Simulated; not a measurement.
# GdCuGa3, r2SCAN: a self-consistent calculation at fixed positions

Program: an electronic-structure code (development build), plane waves with its own PAW datasets. The cell is strained, with displaced atoms. It was generated, and needn't be a real material.

## Input

Lengths are in Å, energies in eV and positions fractional. Keys for the starting density, mixing and convergence are left out.

```yaml
crystal:
  lattice:
    - [0.001193, 4.016239, 0.002774]
    - [4.031605, 0.001193, 0.001309]
    - [2.014726, 2.005169, -5.140811]
  atoms:
    - { symbol: Gd, position: [0.162071, 0.062592, 0.827324] }
    - { symbol: Cu, position: [0.530438, 0.588044, 0.949513] }
    - { symbol: Ga, position: [0.909761, 0.315378, 0.257435] }
    - { symbol: Ga, position: [0.324295, 0.851898, 0.316838] }
    - { symbol: Ga, position: [0.73068, 0.703833, 0.50206] }
kpoints:
  mp_grid: { grid: [5, 5, 4], shift: [0.5, 0.0, 0.5] }
magnetization:
  spin_polarized: true
scf:
  occupations: { method: fermi_dirac }
hamiltonian:
  pseudopotentials: { kind: paw }
  xc: r2scan
basis:
  ecutwfc: 500
```

## Result

- Free energy: -27348.8443 eV per cell, -5469.7689 eV per atom (its zero depends on the PAW datasets)
- Energy extrapolated to zero smearing: -27348.8256 eV per cell
- Valence electrons: 76
- k-points at the start of the run: 50
- Spin: collinear
- Total spin moment of the cell: about 7.1 μB

Electrons near each atom are the smooth valence density's integral over a sphere (radii in Å: Gd 1.40, Cu 1.40, Ga 1.40). The spheres may overlap, only waves up to 11 Å⁻¹ are summed, and the values aren't ionic charges. The spin moments are the program's own, from other spheres that don't overlap.

| Atom | Electrons | Spin moment, μB |
|---|---|---|
| Gd 1 | 15.80 | 6.95 |
| Cu 2 | 18.90 | -0.01 |
| Ga 3 | 12.42 | -0.02 |
| Ga 4 | 12.53 | -0.01 |
| Ga 5 | 12.77 | -0.02 |

Long-wave Fourier components of the smooth valence density, as its integral over the cell times exp(-iG·r), in electrons:

| h k l | d, Å | Re | Im |
|---|---|---|---|
| 0 0 1 | 5.143 | 6.77 | -3.22 |
| 0 1 0 | 3.754 | -3.11 | 12.3 |
| 0 1 1 | 3.753 | -7.39 | -2.61 |
| 1 0 0 | 3.743 | -6.47 | -0.93 |
| 1 0 1 | 3.739 | -3.83 | -12.3 |
| 1 1 1 | 2.846 | 12.7 | -6.99 |
| 1 -1 0 | 2.845 | 13.9 | 1.25 |
| 0 1 -1 | 2.613 | -5.71 | -7.83 |
| 0 1 2 | 2.611 | -21.9 | 22.5 |
| 1 0 -1 | 2.609 | -11.8 | -3.09 |
| 1 0 2 | 2.606 | -8.73 | 9.12 |
| 0 0 2 | 2.571 | 0.37 | 22.1 |
| 1 1 0 | 2.492 | 8.52 | -36.1 |
| 1 -1 -1 | 2.490 | 4.28 | -20.3 |

This state isn't known to be the ground state.
